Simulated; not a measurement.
# Br4O4Sc4, PBE: a self-consistent calculation at fixed positions

Program: an electronic-structure code (development build), plane waves with its own PAW datasets. The cell is a slab in vacuum. It was generated, and needn't be a real material.

## Input

Lengths are in Å, energies in eV and positions fractional. Keys for the starting density, mixing and convergence are left out.

```yaml
crystal:
  lattice:
    - [4.023748, 0.0, 0.0]
    - [0.00898, 8.918242, 0.0]
    - [0.0, 0.0, 19.694897]
  atoms:
    - { symbol: Br, position: [0.25129, 0.162838, 0.117748] }
    - { symbol: Br, position: [0.189686, 0.173222, 0.312685] }
    - { symbol: Br, position: [0.743535, 0.856619, 0.047206] }
    - { symbol: Br, position: [0.762363, 0.828622, 0.223701] }
    - { symbol: O, position: [0.781454, 0.454717, 0.049901] }
    - { symbol: O, position: [0.770362, 0.467004, 0.213067] }
    - { symbol: O, position: [0.290518, 0.541683, 0.134242] }
    - { symbol: O, position: [0.251928, 0.531641, 0.310072] }
    - { symbol: Sc, position: [0.301566, 0.382882, 0.046017] }
    - { symbol: Sc, position: [0.258916, 0.380305, 0.21386] }
    - { symbol: Sc, position: [0.761123, 0.604159, 0.133926] }
    - { symbol: Sc, position: [0.7371, 0.61242, 0.305434] }
kpoints:
  mp_grid: { grid: [5, 2, 1], shift: [0.0, 0.5, 0.0] }
magnetization:
  spin_polarized: false
scf:
  occupations: { method: fermi_dirac }
  lower_state_search: "off"
hamiltonian:
  pseudopotentials: { kind: paw }
  xc: pbe
basis:
  ecutwfc: 420
```

## Result

- Free energy: -21964.0580 eV per cell, -1830.3382 eV per atom (its zero depends on the PAW datasets)
- Energy extrapolated to zero smearing: -21964.0554 eV per cell
- Valence electrons: 96
- k-points at the start of the run: 5
- Spin: not polarised

Electrons near each atom are the smooth valence density's integral over a sphere (radii in Å: Br 1.40, O 0.95, Sc 1.40). The spheres may overlap, only waves up to 11 Å⁻¹ are summed, and the values aren't ionic charges.

| Atom | Electrons |
|---|---|
| Br 1 | 6.13 |
| Br 2 | 6.05 |
| Br 3 | 6.05 |
| Br 4 | 6.12 |
| O 5 | 5.65 |
| O 6 | 5.74 |
| O 7 | 5.73 |
| O 8 | 5.60 |
| Sc 9 | 9.68 |
| Sc 10 | 9.65 |
| Sc 11 | 10.03 |
| Sc 12 | 9.56 |

Long-wave Fourier components of the smooth valence density, as the integral over the cell of the density times exp(-iG·r), in electrons:

| h k l | d, Å | Re | Im |
|---|---|---|---|
| 0 0 1 | 19.695 | 35.3 | -69.2 |
| 0 0 2 | 9.847 | -19.8 | -29.2 |
| 0 1 0 | 8.918 | -39.6 | -1.56 |
| 0 1 1 | 8.124 | -13.5 | 26.9 |
| 0 1 -1 | 8.124 | -14.5 | -32.7 |
| 0 1 2 | 6.610 | 8.82 | 9.55 |
| 0 1 -2 | 6.610 | 12.9 | -16.8 |
| 0 0 3 | 6.565 | 3.76 | -3.59 |
| 0 1 3 | 5.287 | -1.32 | -1.07 |
| 0 1 -3 | 5.287 | 3.88 | -1.03 |
| 0 0 4 | 4.924 | 2.89 | -20.7 |
| 0 2 0 | 4.459 | 15.3 | 1.14 |
| 0 2 1 | 4.349 | 1.26 | 1.66 |
| 0 2 -1 | 4.349 | 11.7 | 23.5 |

This state isn't known to be the ground state.
